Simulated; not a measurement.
# YBr6AsCs2, a composed functional: a self-consistent calculation at fixed positions

Program: an electronic-structure code (development build), plane waves with its own PAW datasets. The cell is a known structure type with other elements put in, at an estimated volume. It was generated, and needn't be a real material.

## Input

Lengths are in Å, energies in eV and positions fractional. Keys for the starting density, mixing and convergence are left out.

```yaml
crystal:
  lattice:
    - [0.0, 5.48812, 5.48812]
    - [5.48812, 0.0, 5.48812]
    - [5.48812, 5.48812, 0.0]
  atoms:
    - { symbol: "Y", position: [0.0, 0.0, 0.0] }
    - { symbol: Br, position: [0.74954, 0.25046, 0.25046] }
    - { symbol: Br, position: [0.25046, 0.74954, 0.25046] }
    - { symbol: Br, position: [0.25046, 0.74954, 0.74954] }
    - { symbol: Br, position: [0.74954, 0.25046, 0.74954] }
    - { symbol: Br, position: [0.25046, 0.25046, 0.74954] }
    - { symbol: Br, position: [0.74954, 0.74954, 0.25046] }
    - { symbol: As, position: [0.5, 0.5, 0.5] }
    - { symbol: Cs, position: [0.25, 0.25, 0.25] }
    - { symbol: Cs, position: [0.75, 0.75, 0.75] }
kpoints:
  mp_grid: { grid: [3, 3, 3], shift: [0.0, 0.0, 0.0] }
magnetization:
  spin_polarized: false
scf:
  occupations: { method: fermi_dirac }
  lower_state_search: "off"
hamiltonian:
  pseudopotentials: { kind: paw }
  xc: { exchange: { slater: 0.23, rpbe: 0.77 }, correlation: pbe }
basis:
  ecutwfc: 420
```

## Result

- Free energy: -36466.1487 eV per cell, -3646.6149 eV per atom (its zero depends on the PAW datasets)
- Energy extrapolated to zero smearing: -36466.0302 eV per cell
- Valence electrons: 86
- k-points at the start of the run: 4
- Spin: not polarised

Electrons near each atom are the smooth valence density's integral over a sphere (radii in Å: Y 1.40, Br 1.40, As 1.40, Cs 1.40). The spheres may overlap, only waves up to 11 Å⁻¹ are summed, and the values aren't ionic charges.

| Atom | Electrons |
|---|---|
| Y 1 | 8.95 |
| Br 2 | 6.13 |
| Br 3 | 6.13 |
| Br 4 | 6.13 |
| Br 5 | 6.13 |
| Br 6 | 6.13 |
| Br 7 | 6.13 |
| As 8 | 13.75 |
| Cs 9 | 6.69 |
| Cs 10 | 6.69 |

Long-wave Fourier components of the smooth valence density, as its integral over the cell times exp(-iG·r), in electrons:

| h k l | d, Å | Re | Im |
|---|---|---|---|
| 0 0 1 | 6.337 | -4.64 | 0.00 |
| 0 1 0 | 6.337 | -4.64 | 0.00 |
| 1 0 0 | 6.337 | -4.64 | 0.00 |
| 1 1 1 | 6.337 | -4.64 | 0.00 |
| 0 1 1 | 5.488 | 19.8 | 0.00 |
| 1 0 1 | 5.488 | 19.8 | 0.00 |
| 1 1 0 | 5.488 | 19.8 | 0.00 |
| 0 1 -1 | 3.881 | 18.8 | 0.00 |
| 1 0 -1 | 3.881 | 18.8 | 0.00 |
| 1 1 2 | 3.881 | 18.8 | 0.00 |
| 1 2 1 | 3.881 | 18.8 | 0.00 |
| 1 -1 0 | 3.881 | 18.8 | 0.00 |
| 2 1 1 | 3.881 | 18.8 | 0.00 |
| 1 1 -1 | 3.309 | -4.79 | 0.00 |

This state isn't known to be the ground state.
